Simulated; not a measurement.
# Fe2SnTi, LDA: a self-consistent calculation at fixed positions

Program: an electronic-structure code (development build), plane waves with its own PAW datasets. The cell is strained, with displaced atoms. It was generated, and needn't be a real material.

## Input

Lengths are in Å, energies in eV and positions fractional. Keys for the starting density, mixing and convergence are left out.

```yaml
crystal:
  lattice:
    - [-0.155958, 3.149772, 3.125005]
    - [3.059806, -0.051319, 3.020366]
    - [3.060641, 3.045969, -0.052154]
  atoms:
    - { symbol: Fe, position: [0.310146, 0.299744, 0.207823], spin: 4, spin_axis: [-0.96391, -0.10885, -0.24294] }
    - { symbol: Fe, position: [0.801677, 0.745525, 0.759302], spin: 4, spin_axis: [-0.68503, -0.15232, 0.71241] }
    - { symbol: Sn, position: [0.03301, 0.004013, 0.962167] }
    - { symbol: Ti, position: [0.52218, 0.507114, 0.497266], spin: 1, spin_axis: [0.4173, -0.9052, 0.0804] }
kpoints:
  mp_grid: { grid: [5, 5, 5], shift: [0.5, 0.5, 0.5] }
magnetization:
  noncollinear: true
  spin_orbit: false
scf:
  occupations: { method: fermi_dirac }
hamiltonian:
  pseudopotentials: { kind: paw }
  xc: lda
basis:
  ecutwfc: 420
```

## Result

- Free energy: -17170.1693 eV per cell, -4292.5423 eV per atom (its zero depends on the PAW datasets)
- Energy extrapolated to zero smearing: -17170.1266 eV per cell
- Valence electrons: 58
- k-points at the start of the run: 125
- Spin: spinor wavefunctions, with every site's spin moment under 0.01 μB

Electrons near each atom are the smooth valence density's integral over a sphere (radii in Å: Fe 1.40, Sn 1.40, Ti 1.40). The spheres may overlap, only waves up to 11 Å⁻¹ are summed, and the values aren't ionic charges.

| Atom | Electrons |
|---|---|
| Fe 1 | 15.80 |
| Fe 2 | 15.80 |
| Sn 3 | 12.56 |
| Ti 4 | 10.98 |

Long-wave Fourier components of the smooth valence density, as the integral over the cell of the density times exp(-iG·r), in electrons:

| h k l | d, Å | Re | Im |
|---|---|---|---|
| 1 0 0 | 3.742 | 0.37 | -0.58 |
| 0 0 1 | 3.581 | 4.90 | 2.50 |
| 0 1 0 | 3.579 | -3.17 | 0.74 |
| 1 1 1 | 3.502 | 1.99 | 1.06 |
| 0 1 1 | 3.132 | -7.72 | 2.52 |
| 1 0 1 | 3.120 | -6.66 | 5.09 |
| 1 1 0 | 3.096 | -4.66 | 7.62 |
| 1 -1 0 | 2.267 | 29.8 | -5.49 |
| 1 0 -1 | 2.259 | 27.5 | -11.6 |
| 2 1 1 | 2.214 | 24.5 | -15.2 |
| 0 1 -1 | 2.181 | 27.5 | -6.01 |
| 1 1 2 | 2.159 | 27.8 | -4.45 |
| 1 2 1 | 2.149 | 25.9 | -10.1 |
| 1 -1 -1 | 1.942 | 0.27 | -1.61 |

This state isn't known to be the ground state.
